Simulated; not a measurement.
# GaMn3N, r2SCAN: a self-consistent calculation at fixed positions

Program: an electronic-structure code (development build), plane waves with its own PAW datasets. The cell is strained, with displaced atoms. It was generated, and needn't be a real material.

## Input

Lengths are in Å, energies in eV and positions fractional. Keys for the starting density, mixing and convergence are left out.

```yaml
crystal:
  lattice:
    - [3.776973, 0.00817, -0.080876]
    - [0.00817, 3.887021, 0.220517]
    - [-0.080876, 0.220517, 3.722979]
  atoms:
    - { symbol: Ga, position: [0.982224, 0.022985, 0.003177] }
    - { symbol: Mn, position: [0.960432, 0.522441, 0.542828] }
    - { symbol: Mn, position: [0.515946, 0.946803, 0.498679] }
    - { symbol: Mn, position: [0.473403, 0.487847, 0.995852] }
    - { symbol: "N", position: [0.524943, 0.515371, 0.573143] }
kpoints:
  mp_grid: { grid: [5, 5, 5], shift: [0.0, 0.5, 0.5] }
magnetization:
  spin_polarized: false
scf:
  occupations: { method: fermi_dirac, width: 0.0137 }
  lower_state_search: "off"
hamiltonian:
  pseudopotentials: { kind: paw }
  xc: r2scan
basis:
  ecutwfc: 500
```

## Result

- Free energy: -15884.7090 eV per cell, -3176.9418 eV per atom (its zero depends on the PAW datasets)
- Energy extrapolated to zero smearing: -15884.7067 eV per cell
- Valence electrons: 63
- k-points at the start of the run: 63
- Spin: not polarised

Electrons near each atom are the smooth valence density's integral over a sphere (radii in Å: Ga 1.40, Mn 1.40, N 1.02). The spheres may overlap, only waves up to 11 Å⁻¹ are summed, and the values aren't ionic charges.

| Atom | Electrons |
|---|---|
| Ga 1 | 12.37 |
| Mn 2 | 15.75 |
| Mn 3 | 15.63 |
| Mn 4 | 15.89 |
| N 5 | 5.86 |

Long-wave Fourier components of the smooth valence density, as the integral over the cell of the density times exp(-iG·r), in electrons:

| h k l | d, Å | Re | Im |
|---|---|---|---|
| 0 1 0 | 3.867 | -6.08 | 3.62 |
| 1 0 0 | 3.774 | -5.55 | 3.90 |
| 0 0 1 | 3.702 | -4.53 | 4.83 |
| 0 1 1 | 2.844 | 1.09 | -11.7 |
| 1 1 0 | 2.712 | 1.79 | -2.09 |
| 1 0 -1 | 2.702 | 2.96 | -5.26 |
| 1 -1 0 | 2.690 | 3.16 | 3.29 |
| 1 0 1 | 2.587 | 1.34 | -3.52 |
| 0 1 -1 | 2.532 | 1.95 | -2.26 |
| 1 -1 -1 | 2.302 | 28.0 | 3.18 |
| 1 1 1 | 2.242 | 30.0 | 4.22 |
| 1 1 -1 | 2.138 | 27.9 | 5.87 |
| 1 -1 1 | 2.069 | 27.3 | 1.44 |
| 0 2 0 | 1.933 | 28.1 | 1.33 |

This state isn't known to be the ground state. Spin polarisation was switched off, and a magnetic state may lie much lower.
